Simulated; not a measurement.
# B4Y2Co6, PBE: a self-consistent calculation at fixed positions

Program: an electronic-structure code (development build), plane waves with its own PAW datasets. The cell is strained, with displaced atoms. It was generated, and needn't be a real material.

## Input

Lengths are in Å, energies in eV and positions fractional. Keys for the starting density, mixing and convergence are left out.

```yaml
crystal:
  lattice:
    - [5.114835, -0.040807, -0.035891]
    - [-2.614422, 4.430468, 3.077251]
    - [2.571093, -4.41692, 3.021923]
  atoms:
    - { symbol: B, position: [0.304882, 0.839815, 0.181952] }
    - { symbol: B, position: [0.382625, 0.356589, 0.640557] }
    - { symbol: B, position: [0.649877, 0.660343, 0.330934] }
    - { symbol: B, position: [0.710244, 0.152677, 0.783491] }
    - { symbol: "Y", position: [0.98163, 0.983079, 0.982199] }
    - { symbol: "Y", position: [0.001426, 0.490787, 0.48176] }
    - { symbol: Co, position: [0.508955, 0.266394, 0.274386] }
    - { symbol: Co, position: [0.490007, 0.762941, 0.757202] }
    - { symbol: Co, position: [0.557322, 0.509899, 0.969379] }
    - { symbol: Co, position: [0.470908, 0.968549, 0.527036] }
    - { symbol: Co, position: [0.027865, 0.530468, 0.023443] }
    - { symbol: Co, position: [0.008527, 0.960806, 0.487159] }
kpoints:
  mp_grid: { grid: [4, 4, 4], shift: [0.5, 0.5, 0.5] }
magnetization:
  spin_polarized: false
scf:
  occupations: { method: fermi_dirac }
  lower_state_search: "off"
hamiltonian:
  pseudopotentials: { kind: paw }
  xc: pbe
basis:
  ecutwfc: 420
```

## Result

- Free energy: -39081.8334 eV per cell, -3256.8195 eV per atom (its zero depends on the PAW datasets)
- Energy extrapolated to zero smearing: -39081.7130 eV per cell
- Valence electrons: 136
- k-points at the start of the run: 32
- Spin: not polarised

Electrons near each atom are the smooth valence density's integral over a sphere (radii in Å: B 1.15, Y 1.40, Co 1.39). The spheres may overlap, only waves up to 11 Å⁻¹ are summed, and the values aren't ionic charges.

| Atom | Electrons |
|---|---|
| B 1 | 3.22 |
| B 2 | 3.01 |
| B 3 | 3.01 |
| B 4 | 2.94 |
| Y 5 | 9.06 |
| Y 6 | 9.10 |
| Co 7 | 17.26 |
| Co 8 | 17.41 |
| Co 9 | 17.11 |
| Co 10 | 17.36 |
| Co 11 | 17.25 |
| Co 12 | 17.47 |

Long-wave Fourier components of the smooth valence density, as its integral over the cell times exp(-iG·r), in electrons:

| h k l | d, Å | Re | Im |
|---|---|---|---|
| 0 1 0 | 5.024 | -0.93 | 11.2 |
| 0 0 1 | 5.004 | -2.96 | 2.10 |
| 1 -1 1 | 4.453 | -18.4 | 2.10 |
| 0 1 -1 | 4.403 | -16.7 | -3.17 |
| 1 0 0 | 4.392 | -17.4 | 0.21 |
| 1 -1 0 | 3.946 | -2.50 | -7.98 |
| 1 0 1 | 3.892 | 2.48 | -2.07 |
| 0 1 1 | 3.049 | -58.2 | 5.63 |
| 1 -2 1 | 2.961 | -2.17 | 2.04 |
| 1 -1 2 | 2.930 | 5.30 | 7.25 |
| 1 0 -1 | 2.917 | 2.67 | 12.6 |
| 1 1 0 | 2.902 | 3.15 | -2.05 |
| 0 2 -1 | 2.649 | 2.53 | -17.4 |
| 0 1 -2 | 2.640 | -2.74 | 10.7 |

This state isn't known to be the ground state.
